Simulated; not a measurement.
# Cu4Ta4S8, PBE: a self-consistent calculation at fixed positions

Program: an electronic-structure code (development build), plane waves with its own PAW datasets. The cell is a known structure type with other elements put in, at an estimated volume. It was generated, and needn't be a real material.

## Input

Lengths are in Å, energies in eV and positions fractional. Keys for the starting density, mixing and convergence are left out.

```yaml
crystal:
  lattice:
    - [5.704423, 0.0, 0.0]
    - [0.0, 3.637197, 0.0]
    - [0.0, 0.0, 13.529172]
  atoms:
    - { symbol: Cu, position: [0.7508, 0.75, 0.1721] }
    - { symbol: Cu, position: [0.7492, 0.25, 0.6721] }
    - { symbol: Cu, position: [0.2508, 0.75, 0.3279] }
    - { symbol: Cu, position: [0.2492, 0.25, 0.8279] }
    - { symbol: Ta, position: [0.2315, 0.25, 0.06294] }
    - { symbol: Ta, position: [0.2685, 0.75, 0.56294] }
    - { symbol: Ta, position: [0.7315, 0.25, 0.43706] }
    - { symbol: Ta, position: [0.7685, 0.75, 0.93706] }
    - { symbol: S, position: [0.6353, 0.25, 0.0976] }
    - { symbol: S, position: [0.8647, 0.75, 0.5976] }
    - { symbol: S, position: [0.1353, 0.25, 0.4024] }
    - { symbol: S, position: [0.3647, 0.75, 0.9024] }
    - { symbol: S, position: [0.1261, 0.75, 0.1774] }
    - { symbol: S, position: [0.3739, 0.25, 0.6774] }
    - { symbol: S, position: [0.6261, 0.75, 0.3226] }
    - { symbol: S, position: [0.8739, 0.25, 0.8226] }
kpoints:
  mp_grid: { grid: [3, 5, 2], shift: [0.0, 0.0, 0.5] }
magnetization:
  spin_polarized: false
scf:
  occupations: { method: fermi_dirac }
  lower_state_search: "off"
hamiltonian:
  pseudopotentials: { kind: paw }
  xc: pbe
basis:
  ecutwfc: 420
```

## Result

- Free energy: -73449.8999 eV per cell, -4590.6187 eV per atom (its zero depends on the PAW datasets)
- Energy extrapolated to zero smearing: -73449.7236 eV per cell
- Valence electrons: 176
- k-points at the start of the run: 6
- Spin: not polarised

Electrons near each atom are the smooth valence density's integral over a sphere (radii in Å: Cu 1.40, Ta 1.40, S 1.32). The spheres may overlap, only waves up to 11 Å⁻¹ are summed, and the values aren't ionic charges.

| Atom | Electrons |
|---|---|
| Cu 1 | 19.28 |
| Cu 2 | 19.28 |
| Cu 3 | 19.28 |
| Cu 4 | 19.28 |
| Ta 5 | 11.07 |
| Ta 6 | 11.07 |
| Ta 7 | 11.07 |
| Ta 8 | 11.07 |
| S 9 | 5.64 |
| S 10 | 5.64 |
| S 11 | 5.64 |
| S 12 | 5.64 |
| S 13 | 5.72 |
| S 14 | 5.72 |
| S 15 | 5.72 |
| S 16 | 5.72 |

Long-wave Fourier components of the smooth valence density, as its integral over the cell times exp(-iG·r), in electrons:

| h k l | d, Å | Re | Im |
|---|---|---|---|
| 0 0 2 | 6.765 | -14.4 | 0.00 |
| 1 0 1 | 5.256 | 0.26 | 0.00 |
| 1 0 -1 | 5.256 | 0.26 | 0.00 |
| 1 0 2 | 4.361 | 31.4 | 0.00 |
| 1 0 -2 | 4.361 | -31.4 | 0.00 |
| 1 0 3 | 3.538 | -5.69 | 0.00 |
| 1 0 -3 | 3.538 | -5.69 | 0.00 |
| 0 1 1 | 3.513 | 47.1 | 0.00 |
| 0 1 -1 | 3.513 | -47.1 | 0.00 |
| 0 0 4 | 3.382 | -36.4 | 0.00 |
| 1 1 1 | 2.991 | -41.4 | 0.00 |
| 1 1 -1 | 2.991 | -41.4 | 0.00 |
| 1 -1 1 | 2.991 | 41.4 | 0.00 |
| 1 -1 -1 | 2.991 | 41.4 | 0.00 |

This state isn't known to be the ground state.
